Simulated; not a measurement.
# Si2Ru2La2, r2SCAN +U: a self-consistent calculation at fixed positions

Program: an electronic-structure code (development build), plane waves with its own PAW datasets. The cell is a known structure type with other elements put in, at an estimated volume. It was generated, and needn't be a real material.

## Input

Lengths are in Å, energies in eV and positions fractional. Keys for the starting density, mixing and convergence are left out.

```yaml
crystal:
  lattice:
    - [4.23582154, 0.0, 0.0]
    - [0.0, 4.23582154, 0.0]
    - [0.0, 0.0, 6.77042901]
  atoms:
    - { symbol: Si, position: [0.25, 0.25, 0.175] }
    - { symbol: Si, position: [0.75, 0.75, 0.825] }
    - { symbol: Ru, position: [0.75, 0.25, 0.0] }
    - { symbol: Ru, position: [0.25, 0.75, 0.0] }
    - { symbol: La, position: [0.25, 0.25, 0.679] }
    - { symbol: La, position: [0.75, 0.75, 0.321] }
kpoints:
  mp_grid: { grid: [4, 4, 3], shift: [0.0, 0.0, 0.5] }
magnetization:
  spin_polarized: false
scf:
  occupations: { method: fermi_dirac, width: 0.067 }
  lower_state_search: "off"
hamiltonian:
  pseudopotentials: { kind: paw }
  xc: r2scan
  hubbard: { projectors: atomic, sites: [{ species: Ru, l: d, u_eff: 0.58 }] }
basis:
  ecutwfc: 500
```

## Result

- Free energy: -25593.1465 eV per cell, -4265.5244 eV per atom (its zero depends on the PAW datasets)
- Energy extrapolated to zero smearing: -25593.1168 eV per cell
- Valence electrons: 62
- k-points at the start of the run: 12
- Spin: not polarised

Electrons near each atom are the smooth valence density's integral over a sphere (radii in Å: Si 1.40, Ru 1.40, La 1.40). The spheres may overlap, only waves up to 11 Å⁻¹ are summed, and the values aren't ionic charges.

| Atom | Electrons |
|---|---|
| Si 1 | 3.82 |
| Si 2 | 3.82 |
| Ru 3 | 15.52 |
| Ru 4 | 15.52 |
| La 5 | 8.32 |
| La 6 | 8.32 |

Eigenvalues of the Hubbard occupation matrices (for one spin):

- Ru 3 4d: 0.74 0.83 0.88 0.88 0.89
- Ru 4 4d: 0.74 0.83 0.88 0.88 0.89

Long-wave Fourier components of the smooth valence density, as its integral over the cell times exp(-iG·r), in electrons:

| h k l | d, Å | Re | Im |
|---|---|---|---|
| 0 0 1 | 6.770 | 24.3 | 0.00 |
| 0 1 1 | 3.591 | 6.46 | 0.00 |
| 0 1 -1 | 3.591 | -6.46 | 0.00 |
| 1 0 1 | 3.591 | 6.46 | 0.00 |
| 1 0 -1 | 3.591 | -6.46 | 0.00 |
| 0 0 2 | 3.385 | 13.3 | 0.00 |
| 1 1 0 | 2.995 | 9.23 | 0.00 |
| 1 -1 0 | 2.995 | -9.23 | 0.00 |
| 1 1 1 | 2.739 | 20.0 | 0.00 |
| 1 1 -1 | 2.739 | 20.0 | 0.00 |
| 1 -1 1 | 2.739 | -20.0 | 0.00 |
| 1 -1 -1 | 2.739 | -20.0 | 0.00 |
| 0 1 2 | 2.644 | -5.87 | 0.00 |
| 0 1 -2 | 2.644 | 5.87 | 0.00 |

This state isn't known to be the ground state.
